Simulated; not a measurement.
# SiI2, PBE with spin-orbit coupling: a self-consistent calculation at fixed positions

Program: an electronic-structure code (development build), plane waves with its own PAW datasets. The cell is a known structure type with other elements put in, then strained and with its atoms displaced. It was generated, and needn't be a real material.

## Input

Lengths are in Å, energies in eV and positions fractional. Keys for the starting density, mixing and convergence are left out.

```yaml
crystal:
  lattice:
    - [2.011974, 3.515202, -0.01232]
    - [-2.030221, 3.525737, 0.011583]
    - [-0.039299, -0.000699, 6.637134]
  atoms:
    - { symbol: Si, position: [0.90783, 0.016962, 0.00255] }
    - { symbol: I, position: [0.297628, 0.334543, 0.243058] }
    - { symbol: I, position: [0.727565, 0.706655, 0.750126] }
kpoints:
  mp_grid: { grid: [5, 5, 3], shift: [0.0, 0.0, 0.0] }
magnetization:
  noncollinear: true
  spin_orbit: true
scf:
  occupations: { method: fermi_dirac }
hamiltonian:
  pseudopotentials: { kind: paw_fr }
  xc: pbe
basis:
  ecutwfc: 420
```

## Result

- Free energy: -15667.2739 eV per cell, -5222.4246 eV per atom (its zero depends on the PAW datasets)
- Energy extrapolated to zero smearing: -15667.2731 eV per cell
- Valence electrons: 38
- k-points at the start of the run: 38
- Spin: spinor wavefunctions, with every site's spin moment under 0.01 μB

Electrons near each atom are the smooth valence density's integral over a sphere (radii in Å: Si 1.40, I 1.40). The spheres may overlap, only waves up to 11 Å⁻¹ are summed, and the values aren't ionic charges.

| Atom | Electrons |
|---|---|
| Si 1 | 3.14 |
| I 2 | 15.12 |
| I 3 | 15.18 |

Long-wave Fourier components of the smooth valence density, as its integral over the cell times exp(-iG·r), in electrons:

| h k l | d, Å | Re | Im |
|---|---|---|---|
| 0 0 1 | 6.637 | 3.67 | -0.03 |
| 1 1 0 | 3.520 | -16.8 | 4.46 |
| 0 1 0 | 3.513 | -7.37 | 0.99 |
| 1 0 0 | 3.498 | -3.72 | 1.11 |
| 0 0 2 | 3.318 | -20.6 | -0.97 |
| 0 1 1 | 3.118 | -18.2 | 1.96 |
| 1 1 -1 | 3.110 | -11.2 | 3.36 |
| 1 1 1 | 3.110 | 12.5 | -1.84 |
| 1 0 -1 | 3.107 | 21.1 | -1.46 |
| 0 1 -1 | 3.092 | 19.8 | -2.96 |
| 1 0 1 | 3.081 | -19.3 | 1.76 |
| 0 1 2 | 2.425 | 6.12 | -0.59 |
| 1 0 -2 | 2.420 | 4.71 | -0.28 |
| 1 1 -2 | 2.415 | 12.8 | -3.02 |

This state isn't known to be the ground state.
